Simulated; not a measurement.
# FeSnAg2S4, a composed functional: a self-consistent calculation at fixed positions

Program: an electronic-structure code (development build), plane waves with its own PAW datasets. The cell is strained, with displaced atoms. It was generated, and needn't be a real material.

## Input

Lengths are in Å, energies in eV and positions fractional. Keys for the starting density, mixing and convergence are left out.

```yaml
crystal:
  lattice:
    - [0.019988, 5.523804, -0.01999]
    - [5.593539, 0.019988, 0.089343]
    - [2.721468, 2.790981, -5.332272]
  atoms:
    - { symbol: Fe, position: [0.976483, 0.985916, 0.010488] }
    - { symbol: Sn, position: [0.489618, 0.493104, 0.001763] }
    - { symbol: Ag, position: [0.260792, 0.747092, 0.490886] }
    - { symbol: Ag, position: [0.741595, 0.254037, 0.508326] }
    - { symbol: S, position: [0.372278, 0.374742, 0.742997] }
    - { symbol: S, position: [0.63582, 0.102023, 0.257945] }
    - { symbol: S, position: [0.895787, 0.88957, 0.732466] }
    - { symbol: S, position: [0.115789, 0.646954, 0.256846] }
kpoints:
  mp_grid: { grid: [4, 4, 4], shift: [0.5, 0.0, 0.0] }
magnetization:
  spin_polarized: false
scf:
  occupations: { method: fermi_dirac }
  lower_state_search: "off"
hamiltonian:
  pseudopotentials: { kind: paw }
  xc: { exchange: rpw86, correlation: lda }
basis:
  ecutwfc: 420
```

## Result

- Free energy: -29775.6818 eV per cell, -3721.9602 eV per atom (its zero depends on the PAW datasets)
- Energy extrapolated to zero smearing: -29775.5501 eV per cell
- Valence electrons: 92
- k-points at the start of the run: 32
- Spin: not polarised

Electrons near each atom are the smooth valence density's integral over a sphere (radii in Å: Fe 1.40, Sn 1.40, Ag 1.40, S 1.32). The spheres may overlap, only waves up to 11 Å⁻¹ are summed, and the values aren't ionic charges.

| Atom | Electrons |
|---|---|
| Fe 1 | 15.64 |
| Sn 2 | 12.34 |
| Ag 3 | 18.48 |
| Ag 4 | 18.37 |
| S 5 | 5.62 |
| S 6 | 5.58 |
| S 7 | 5.53 |
| S 8 | 5.59 |

Long-wave Fourier components of the smooth valence density, as its integral over the cell times exp(-iG·r), in electrons:

| h k l | d, Å | Re | Im |
|---|---|---|---|
| 0 0 1 | 5.365 | -8.52 | -1.16 |
| 0 1 0 | 5.025 | 3.34 | 1.34 |
| 1 0 1 | 4.926 | 3.73 | 0.36 |
| 1 0 0 | 4.896 | 1.72 | 1.27 |
| 0 1 1 | 4.895 | 6.33 | -0.84 |
| 1 1 1 | 3.944 | -7.10 | 3.23 |
| 1 -1 0 | 3.915 | -6.61 | 1.08 |
| 1 -1 1 | 3.205 | 46.8 | 11.7 |
| 1 1 0 | 3.204 | 47.0 | 15.2 |
| 1 1 2 | 3.152 | 46.0 | -9.80 |
| 1 -1 -1 | 3.122 | 45.5 | -9.70 |
| 0 1 -1 | 3.058 | 1.42 | 1.62 |
| 1 0 2 | 3.012 | 4.28 | -0.36 |
| 1 0 -1 | 2.992 | 5.33 | 1.66 |

This state isn't known to be the ground state.
